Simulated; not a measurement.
# ThAu2In, r2SCAN: a self-consistent calculation at fixed positions

Program: an electronic-structure code (development build), plane waves with its own PAW datasets. The cell is strained, with displaced atoms. It was generated, and needn't be a real material.

## Input

Lengths are in Å, energies in eV and positions fractional. Keys for the starting density, mixing and convergence are left out.

```yaml
crystal:
  lattice:
    - [-0.054544, 3.700513, 3.567625]
    - [3.639534, 0.002453, 3.510629]
    - [3.639289, 3.643272, 0.002697]
  atoms:
    - { symbol: Th, position: [0.490058, 0.482668, 0.517431] }
    - { symbol: Au, position: [0.283165, 0.251418, 0.316202] }
    - { symbol: Au, position: [0.797169, 0.764685, 0.740622] }
    - { symbol: In, position: [0.96755, 0.989232, 0.98423] }
kpoints:
  mp_grid: { grid: [4, 4, 4], shift: [0.0, 0.5, 0.0] }
magnetization:
  spin_polarized: false
scf:
  occupations: { method: fermi_dirac }
  lower_state_search: "off"
hamiltonian:
  pseudopotentials: { kind: paw }
  xc: r2scan
basis:
  ecutwfc: 500
```

## Result

- Free energy: -45185.4323 eV per cell, -11296.3581 eV per atom (its zero depends on the PAW datasets)
- Energy extrapolated to zero smearing: -45185.3967 eV per cell
- Valence electrons: 63
- k-points at the start of the run: 32
- Spin: not polarised

Electrons near each atom are the smooth valence density's integral over a sphere (radii in Å: Th 1.40, Au 1.40, In 1.40). The spheres may overlap, only waves up to 11 Å⁻¹ are summed, and the values aren't ionic charges.

| Atom | Electrons |
|---|---|
| Th 1 | 8.53 |
| Au 2 | 18.00 |
| Au 3 | 17.96 |
| In 4 | 11.49 |

Long-wave Fourier components of the smooth valence density, as its integral over the cell times exp(-iG·r), in electrons:

| h k l | d, Å | Re | Im |
|---|---|---|---|
| 1 0 0 | 4.249 | 4.27 | 1.21 |
| 1 1 1 | 4.165 | 6.56 | 0.95 |
| 0 0 1 | 4.161 | -3.54 | 2.85 |
| 0 1 0 | 4.159 | 4.49 | -0.10 |
| 1 0 1 | 3.670 | -10.6 | 13.6 |
| 0 1 1 | 3.666 | -12.1 | 7.58 |
| 1 1 0 | 3.537 | -12.1 | 11.2 |
| 1 -1 0 | 2.613 | 29.2 | -3.33 |
| 1 1 2 | 2.575 | 23.0 | -8.61 |
| 2 1 1 | 2.568 | 22.7 | -9.56 |
| 1 0 -1 | 2.565 | 28.1 | -0.30 |
| 1 2 1 | 2.527 | 24.9 | -6.85 |
| 0 1 -1 | 2.526 | 27.5 | 2.75 |
| 2 0 1 | 2.228 | 5.06 | 1.00 |

This state isn't known to be the ground state.
